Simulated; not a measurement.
# Li2O8P2Ni2, r2SCAN: a self-consistent calculation at fixed positions

Program: an electronic-structure code (development build), plane waves with its own PAW datasets. The cell is strained, with displaced atoms. It was generated, and needn't be a real material.

## Input

Lengths are in Å, energies in eV and positions fractional. Keys for the starting density, mixing and convergence are left out.

```yaml
crystal:
  lattice:
    - [2.66189, 4.035509, 0.006814]
    - [2.663999, -4.0369, -0.004805]
    - [-0.002297, -0.008755, -6.087637]
  atoms:
    - { symbol: Li, position: [0.67791, 0.328722, 0.746162] }
    - { symbol: Li, position: [0.326481, 0.670314, 0.250381] }
    - { symbol: O, position: [0.249517, 0.751645, 0.958393] }
    - { symbol: O, position: [0.75278, 0.248852, 0.455215] }
    - { symbol: O, position: [0.752639, 0.244421, 0.044741] }
    - { symbol: O, position: [0.24567, 0.748695, 0.543813] }
    - { symbol: P, position: [0.351952, 0.648369, 0.748151] }
    - { symbol: P, position: [0.650127, 0.349857, 0.24497] }
    - { symbol: O, position: [0.698176, 0.762496, 0.7525] }
    - { symbol: O, position: [0.3067, 0.237074, 0.25095] }
    - { symbol: O, position: [0.758202, 0.693449, 0.250909] }
    - { symbol: O, position: [0.2366, 0.30094, 0.751526] }
    - { symbol: Ni, position: [0.996676, 0.997723, 0.000752] }
    - { symbol: Ni, position: [0.996187, 0.998389, 0.501743] }
kpoints:
  mp_grid: { grid: [4, 4, 3], shift: [0.5, 0.5, 0.0] }
magnetization:
  spin_polarized: false
scf:
  occupations: { method: fermi_dirac }
  lower_state_search: "off"
hamiltonian:
  pseudopotentials: { kind: paw }
  xc: r2scan
basis:
  ecutwfc: 500
```

## Result

- Free energy: -18173.9045 eV per cell, -1298.1360 eV per atom (its zero depends on the PAW datasets)
- Energy extrapolated to zero smearing: -18173.7454 eV per cell
- Valence electrons: 100
- k-points at the start of the run: 24
- Spin: not polarised

Electrons near each atom are the smooth valence density's integral over a sphere (radii in Å: Li 1.40, O 0.95, P 1.39, Ni 1.38). The spheres may overlap, only waves up to 11 Å⁻¹ are summed, and the values aren't ionic charges.

| Atom | Electrons |
|---|---|
| Li 1 | 3.59 |
| Li 2 | 3.66 |
| O 3 | 5.96 |
| O 4 | 5.98 |
| O 5 | 6.01 |
| O 6 | 6.00 |
| P 7 | 10.07 |
| P 8 | 10.33 |
| O 9 | 5.95 |
| O 10 | 5.95 |
| O 11 | 5.95 |
| O 12 | 5.93 |
| Ni 13 | 17.58 |
| Ni 14 | 17.56 |

Long-wave Fourier components of the smooth valence density, as its integral over the cell times exp(-iG·r), in electrons:

| h k l | d, Å | Re | Im |
|---|---|---|---|
| 0 0 1 | 6.088 | 0.10 | -0.05 |
| 0 1 0 | 4.447 | 23.0 | 0.28 |
| 1 0 0 | 4.444 | 23.1 | 0.80 |
| 1 -1 0 | 4.036 | 24.3 | 0.42 |
| 1 0 -1 | 3.593 | -5.85 | -0.45 |
| 0 1 1 | 3.592 | -5.54 | 0.28 |
| 0 1 -1 | 3.589 | 5.98 | -0.08 |
| 1 0 1 | 3.586 | 5.57 | 0.41 |
| 1 -1 -1 | 3.368 | 7.97 | -0.18 |
| 1 -1 1 | 3.360 | -7.82 | 0.33 |
| 0 0 2 | 3.044 | 17.8 | -0.42 |
| 1 1 0 | 2.663 | 31.7 | 0.83 |
| 1 0 -2 | 2.514 | 29.7 | 0.78 |
| 0 1 2 | 2.513 | 29.5 | 0.11 |

This state isn't known to be the ground state.
